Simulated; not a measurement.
# Al3Y3Ge2Ni, r2SCAN: a self-consistent calculation at fixed positions

Program: an electronic-structure code (development build), plane waves with its own PAW datasets. The cell is strained, with displaced atoms. It was generated, and needn't be a real material.

## Input

Lengths are in Å, energies in eV and positions fractional. Keys for the starting density, mixing and convergence are left out.

```yaml
crystal:
  lattice:
    - [3.46261, 5.963873, -0.00991]
    - [-3.434319, 5.947539, 0.008617]
    - [-0.011083, -0.000446, 4.091868]
  atoms:
    - { symbol: Al, position: [0.223826, 0.777122, 0.485738] }
    - { symbol: Al, position: [0.777114, 0.000646, 0.511203] }
    - { symbol: Al, position: [0.997876, 0.231693, 0.497903] }
    - { symbol: "Y", position: [0.594527, 0.404394, 0.989179] }
    - { symbol: "Y", position: [0.398473, 0.996276, 0.011324] }
    - { symbol: "Y", position: [0.99926, 0.598016, 0.99345] }
    - { symbol: Ge, position: [0.325309, 0.333835, 0.493232] }
    - { symbol: Ge, position: [0.665381, 0.667862, 0.493575] }
    - { symbol: Ni, position: [0.999921, 0.999276, 0.992994] }
kpoints:
  mp_grid: { grid: [3, 3, 5], shift: [0.5, 0.5, 0.5] }
magnetization:
  spin_polarized: false
scf:
  occupations: { method: fermi_dirac, width: 0.0602 }
  lower_state_search: "off"
hamiltonian:
  pseudopotentials: { kind: paw }
  xc: r2scan
basis:
  ecutwfc: 500
```

## Result

- Free energy: -27658.7258 eV per cell, -3073.1918 eV per atom (its zero depends on the PAW datasets)
- Energy extrapolated to zero smearing: -27658.7034 eV per cell
- Valence electrons: 88
- k-points at the start of the run: 23
- Spin: not polarised

Electrons near each atom are the smooth valence density's integral over a sphere (radii in Å: Al 1.40, Y 1.40, Ge 1.40, Ni 1.38). The spheres may overlap, only waves up to 11 Å⁻¹ are summed, and the values aren't ionic charges.

| Atom | Electrons |
|---|---|
| Al 1 | 2.23 |
| Al 2 | 2.21 |
| Al 3 | 2.24 |
| Y 4 | 8.94 |
| Y 5 | 8.96 |
| Y 6 | 8.95 |
| Ge 7 | 13.18 |
| Ge 8 | 13.19 |
| Ni 9 | 17.87 |

Long-wave Fourier components of the smooth valence density, as its integral over the cell times exp(-iG·r), in electrons:

| h k l | d, Å | Re | Im |
|---|---|---|---|
| 1 0 0 | 5.981 | 1.76 | -0.61 |
| 0 1 0 | 5.956 | 1.15 | 0.44 |
| 1 1 0 | 5.956 | 0.93 | -0.55 |
| 0 0 1 | 4.092 | 10.3 | -0.03 |
| 1 -1 0 | 3.448 | 27.3 | -10.7 |
| 2 1 0 | 3.448 | 26.6 | 12.6 |
| 1 2 0 | 3.434 | 27.4 | -11.1 |
| 1 0 -1 | 3.385 | 20.2 | -1.20 |
| 0 1 1 | 3.380 | 20.1 | 0.39 |
| 1 1 -1 | 3.373 | 21.0 | -1.42 |
| 1 1 1 | 3.372 | 20.1 | 1.72 |
| 1 0 1 | 3.370 | 18.9 | 1.39 |
| 0 1 -1 | 3.365 | 19.7 | 0.10 |
| 2 0 0 | 2.990 | 11.4 | -0.37 |

This state isn't known to be the ground state.
